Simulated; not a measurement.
# Cu2Bi4S8K2, a composed functional: a self-consistent calculation at fixed positions

Program: an electronic-structure code (development build), plane waves with its own PAW datasets. The cell is strained, with displaced atoms. It was generated, and needn't be a real material.

## Input

Lengths are in Å, energies in eV and positions fractional. Keys for the starting density, mixing and convergence are left out.

```yaml
crystal:
  lattice:
    - [3.900076, -0.010279, 0.002816]
    - [1.967611, -6.644798, 0.029531]
    - [-0.009971, 0.058243, -13.832576]
  atoms:
    - { symbol: Cu, position: [0.163396, 0.691673, 0.520633] }
    - { symbol: Cu, position: [0.841004, 0.306648, 0.029156] }
    - { symbol: Bi, position: [0.369258, 0.238405, 0.829702] }
    - { symbol: Bi, position: [0.613203, 0.780715, 0.332406] }
    - { symbol: S, position: [0.231019, 0.506168, 0.37308] }
    - { symbol: S, position: [0.755006, 0.520505, 0.8703] }
    - { symbol: S, position: [0.281263, 0.463549, 0.643283] }
    - { symbol: S, position: [0.698826, 0.530974, 0.13219] }
    - { symbol: Bi, position: [0.669598, 0.690409, 0.708365] }
    - { symbol: Bi, position: [0.352162, 0.306871, 0.209074] }
    - { symbol: S, position: [0.01237, 0.974081, 0.780697] }
    - { symbol: S, position: [0.987011, 0.030908, 0.276788] }
    - { symbol: K, position: [0.104516, 0.767482, 0.99793] }
    - { symbol: K, position: [0.895835, 0.218327, 0.492712] }
    - { symbol: S, position: [0.407382, 0.137342, 0.996141] }
    - { symbol: S, position: [0.57807, 0.863919, 0.499966] }
kpoints:
  mp_grid: { grid: [5, 3, 2], shift: [0.0, 0.5, 0.0] }
magnetization:
  spin_polarized: false
scf:
  occupations: { method: methfessel_paxton, width: 0.0119 }
  lower_state_search: "off"
hamiltonian:
  pseudopotentials: { kind: paw }
  xc: { exchange: { b88: 0.71, rpw86: 0.29 }, correlation: lda }
basis:
  ecutwfc: 420
```

## Result

- Free energy: -74089.8300 eV per cell, -4630.6144 eV per atom (its zero depends on the PAW datasets)
- Energy extrapolated to zero smearing: -74089.8300 eV per cell
- Valence electrons: 164
- k-points at the start of the run: 16
- Spin: not polarised

Electrons near each atom are the smooth valence density's integral over a sphere (radii in Å: Cu 1.40, Bi 1.40, S 1.32, K 1.40). The spheres may overlap, only waves up to 11 Å⁻¹ are summed, and the values aren't ionic charges.

| Atom | Electrons |
|---|---|
| Cu 1 | 18.86 |
| Cu 2 | 19.01 |
| Bi 3 | 12.83 |
| Bi 4 | 12.87 |
| S 5 | 5.51 |
| S 6 | 5.50 |
| S 7 | 5.49 |
| S 8 | 5.62 |
| Bi 9 | 12.80 |
| Bi 10 | 12.76 |
| S 11 | 5.41 |
| S 12 | 5.44 |
| K 13 | 7.90 |
| K 14 | 7.88 |
| S 15 | 5.60 |
| S 16 | 5.62 |

Long-wave Fourier components of the smooth valence density, as its integral over the cell times exp(-iG·r), in electrons:

| h k l | d, Å | Re | Im |
|---|---|---|---|
| 0 0 1 | 13.832 | -0.03 | -0.71 |
| 0 0 2 | 6.916 | 12.2 | 3.17 |
| 0 1 0 | 6.639 | -19.4 | 0.28 |
| 0 1 -1 | 6.005 | 5.69 | -39.7 |
| 0 1 1 | 5.966 | -8.07 | -42.3 |
| 0 1 -2 | 4.810 | -2.60 | -11.9 |
| 0 1 2 | 4.769 | -6.40 | 14.6 |
| 0 0 3 | 4.611 | -1.00 | -3.98 |
| 0 1 -3 | 3.802 | 1.25 | 7.51 |
| 0 1 3 | 3.772 | -0.24 | 11.0 |
| 1 1 0 | 3.747 | 1.53 | 0.64 |
| 1 0 0 | 3.737 | 1.93 | -0.69 |
| 1 1 -1 | 3.620 | 0.74 | -11.9 |
| 1 1 1 | 3.614 | -0.89 | -16.3 |

This state isn't known to be the ground state.
